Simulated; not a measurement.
# Pd4Y2, a composed functional: a self-consistent calculation at fixed positions

Program: an electronic-structure code (development build), plane waves with its own PAW datasets. The cell is a known structure type with other elements put in, then strained and with its atoms displaced. It was generated, and needn't be a real material.

## Input

Lengths are in Å, energies in eV and positions fractional. Keys for the starting density, mixing and convergence are left out.

```yaml
crystal:
  lattice:
    - [-0.147168, 3.741547, 3.935833]
    - [3.739898, -0.043131, 3.831796]
    - [3.793698, 3.69131, -0.096931]
  atoms:
    - { symbol: Pd, position: [0.628556, 0.636976, 0.632232] }
    - { symbol: Pd, position: [0.107335, 0.646097, 0.622442] }
    - { symbol: Pd, position: [0.630637, 0.625682, 0.136016] }
    - { symbol: Pd, position: [0.629074, 0.112584, 0.614586] }
    - { symbol: "Y", position: [0.005996, 0.99817, 0.001492] }
    - { symbol: "Y", position: [0.236226, 0.256149, 0.243688] }
kpoints:
  mp_grid: { grid: [2, 3, 3], shift: [0, 0, 0] }
magnetization:
  spin_polarized: false
scf:
  occupations: { method: fermi_dirac, width: 0.0193 }
hamiltonian:
  pseudopotentials: { kind: paw }
  xc:
    exchange: pbe
    correlation: pbe
    exx: { coeff: 0.332, omega: 0.187 }
basis:
  ecutwfc: 420
```

## Result

The hybrid ran on the mesh above. Its free energy and density were then corrected to a 4×4×4 mesh, by adding the change that a PBE run showed between the two meshes.

- Free energy: -35613.4057 eV per cell, -5935.5676 eV per atom (its zero depends on the PAW datasets)
- Valence electrons: 94
- k-points at the start of the run: 10
- Spin: not polarised

Electrons near each atom are the smooth valence density's integral over a sphere (radii in Å: Pd 1.40, Y 1.40). The spheres may overlap, only waves up to 11 Å⁻¹ are summed, and the values aren't ionic charges.

| Atom | Electrons |
|---|---|
| Pd 1 | 17.51 |
| Pd 2 | 17.47 |
| Pd 3 | 17.46 |
| Pd 4 | 17.51 |
| Y 5 | 8.77 |
| Y 6 | 8.76 |

Long-wave Fourier components of the smooth valence density, as its integral over the cell times exp(-iG·r), in electrons:

| h k l | d, Å | Re | Im |
|---|---|---|---|
| 1 0 0 | 4.541 | -10.9 | 15.3 |
| 0 0 1 | 4.460 | -14.2 | 12.2 |
| 0 1 0 | 4.386 | -10.6 | 16.4 |
| 1 1 1 | 4.318 | -12.5 | -15.1 |
| 1 1 0 | 3.928 | -2.31 | -0.45 |
| 0 1 1 | 3.836 | -4.20 | 0.03 |
| 1 0 1 | 3.737 | -0.61 | -1.28 |
| 1 0 -1 | 2.818 | 9.55 | -2.06 |
| 1 -1 0 | 2.710 | 9.43 | -0.91 |
| 2 1 1 | 2.709 | 8.98 | 0.54 |
| 0 1 -1 | 2.706 | 8.94 | -2.97 |
| 1 2 1 | 2.676 | 9.14 | -2.31 |
| 1 1 2 | 2.644 | 8.90 | 6.19 |
| 2 1 0 | 2.393 | 17.5 | 15.9 |

This state isn't known to be the ground state.
